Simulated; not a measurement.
# RuNbHf2Si2Te2, a composed functional: a self-consistent calculation at fixed positions

Program: an electronic-structure code (development build), plane waves with its own PAW datasets. The cell is a stack of two films. It was generated, and needn't be a real material.

## Input

Lengths are in Å, energies in eV and positions fractional. Keys for the starting density, mixing and convergence are left out.

```yaml
crystal:
  lattice:
    - [3.444256, -0.049927, -0.064639]
    - [0.049927, -3.304264, -0.054683]
    - [-0.281229, 0.237911, 15.04333]
  atoms:
    - { symbol: Ru, position: [0.849808, 0.6483, 0.016566] }
    - { symbol: Nb, position: [0.388083, 0.276066, 0.143176] }
    - { symbol: Hf, position: [0.32074, 0.37272, 0.755323] }
    - { symbol: Hf, position: [0.717083, 0.946536, 0.423021] }
    - { symbol: Si, position: [0.728623, 0.411238, 0.585043] }
    - { symbol: Si, position: [0.262281, 0.004306, 0.599236] }
    - { symbol: Te, position: [0.141742, 0.521874, 0.33852] }
    - { symbol: Te, position: [0.795766, 0.967804, 0.843665] }
kpoints:
  mp_grid: { grid: [5, 5, 2], shift: [0.0, 0.5, 0.0] }
magnetization:
  spin_polarized: false
scf:
  occupations: { method: fermi_dirac }
  lower_state_search: "off"
hamiltonian:
  pseudopotentials: { kind: paw }
  xc: { exchange: r2scan, correlation: pbesol }
basis:
  ecutwfc: 500
```

## Result

- Free energy: -57246.1549 eV per cell, -7155.7694 eV per atom (its zero depends on the PAW datasets)
- Energy extrapolated to zero smearing: -57246.0537 eV per cell
- Valence electrons: 121
- k-points at the start of the run: 26
- Spin: not polarised

Electrons near each atom are the smooth valence density's integral over a sphere (radii in Å: Ru 1.40, Nb 1.40, Hf 1.40, Si 1.40, Te 1.40). The spheres may overlap, only waves up to 11 Å⁻¹ are summed, and the values aren't ionic charges.

| Atom | Electrons |
|---|---|
| Ru 1 | 14.73 |
| Nb 2 | 10.89 |
| Hf 3 | 24.30 |
| Hf 4 | 24.33 |
| Si 5 | 3.81 |
| Si 6 | 3.86 |
| Te 7 | 14.63 |
| Te 8 | 14.58 |

Long-wave Fourier components of the smooth valence density, as its integral over the cell times exp(-iG·r), in electrons:

| h k l | d, Å | Re | Im |
|---|---|---|---|
| 0 0 1 | 15.030 | -4.24 | 6.02 |
| 0 0 2 | 7.515 | -7.86 | 27.5 |
| 0 0 3 | 5.010 | -0.20 | -46.1 |
| 0 0 4 | 3.757 | -1.53 | -4.64 |
| 1 0 0 | 3.441 | -2.27 | 7.12 |
| 1 0 -1 | 3.382 | -3.29 | 4.23 |
| 1 0 1 | 3.328 | 11.7 | -7.32 |
| 0 1 0 | 3.302 | -2.74 | -3.40 |
| 0 1 -1 | 3.247 | -23.2 | 1.33 |
| 0 1 1 | 3.204 | -0.65 | -3.13 |
| 1 0 -2 | 3.173 | 26.8 | 26.4 |
| 1 0 2 | 3.086 | -9.30 | 43.2 |
| 0 1 -2 | 3.059 | 29.1 | 8.27 |
| 0 0 5 | 3.006 | 23.5 | 7.50 |

This state isn't known to be the ground state.
